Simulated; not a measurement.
# YbAu2Mg2, PBE: a self-consistent calculation at fixed positions

Program: an electronic-structure code (development build), plane waves with its own PAW datasets. The cell is a known structure type with other elements put in, then strained and with its atoms displaced. It was generated, and needn't be a real material.

## Input

Lengths are in Å, energies in eV and positions fractional. Keys for the starting density, mixing and convergence are left out.

```yaml
crystal:
  lattice:
    - [2.215624, 3.91608, -0.044595]
    - [-2.206758, 3.910962, -0.112199]
    - [0.109368, -0.14645, 7.087344]
  atoms:
    - { symbol: Yb, position: [0.046462, 0.993214, 0.006702] }
    - { symbol: Au, position: [0.641939, 0.631028, 0.239255] }
    - { symbol: Au, position: [0.321743, 0.356379, 0.75479] }
    - { symbol: Mg, position: [0.674877, 0.668724, 0.611302] }
    - { symbol: Mg, position: [0.388928, 0.333323, 0.358801] }
kpoints:
  mp_grid: { grid: [5, 5, 3], shift: [0.5, 0.0, 0.5] }
magnetization:
  spin_polarized: false
scf:
  occupations: { method: fermi_dirac }
  lower_state_search: "off"
hamiltonian:
  pseudopotentials: { kind: paw }
  xc: pbe
basis:
  ecutwfc: 420
```

## Result

- Free energy: -43943.5088 eV per cell, -8788.7018 eV per atom (its zero depends on the PAW datasets)
- Energy extrapolated to zero smearing: -43943.4354 eV per cell
- Valence electrons: 82
- k-points at the start of the run: 38
- Spin: not polarised

Electrons near each atom are the smooth valence density's integral over a sphere (radii in Å: Yb 1.40, Au 1.40, Mg 1.40). The spheres may overlap, only waves up to 11 Å⁻¹ are summed, and the values aren't ionic charges.

| Atom | Electrons |
|---|---|
| Yb 1 | 21.99 |
| Au 2 | 17.98 |
| Au 3 | 17.87 |
| Mg 4 | 9.00 |
| Mg 5 | 9.14 |

Long-wave Fourier components of the smooth valence density, as its integral over the cell times exp(-iG·r), in electrons:

| h k l | d, Å | Re | Im |
|---|---|---|---|
| 0 0 1 | 7.080 | 10.9 | -2.10 |
| 1 1 0 | 3.911 | 4.25 | -4.70 |
| 1 0 0 | 3.854 | -6.71 | -5.16 |
| 0 1 0 | 3.843 | -7.43 | 0.11 |
| 0 0 2 | 3.540 | -8.88 | -2.54 |
| 1 1 -1 | 3.484 | 36.1 | 1.55 |
| 0 1 -1 | 3.446 | 11.4 | -0.39 |
| 1 0 1 | 3.395 | 35.7 | -2.71 |
| 1 0 -1 | 3.376 | 8.80 | -10.8 |
| 1 1 1 | 3.366 | 5.77 | -10.9 |
| 0 1 1 | 3.313 | 31.7 | 0.73 |
| 1 1 -2 | 2.679 | 34.6 | -6.42 |
| 0 1 -2 | 2.667 | 15.8 | 4.22 |
| 1 0 2 | 2.616 | 36.9 | -3.78 |

This state isn't known to be the ground state.
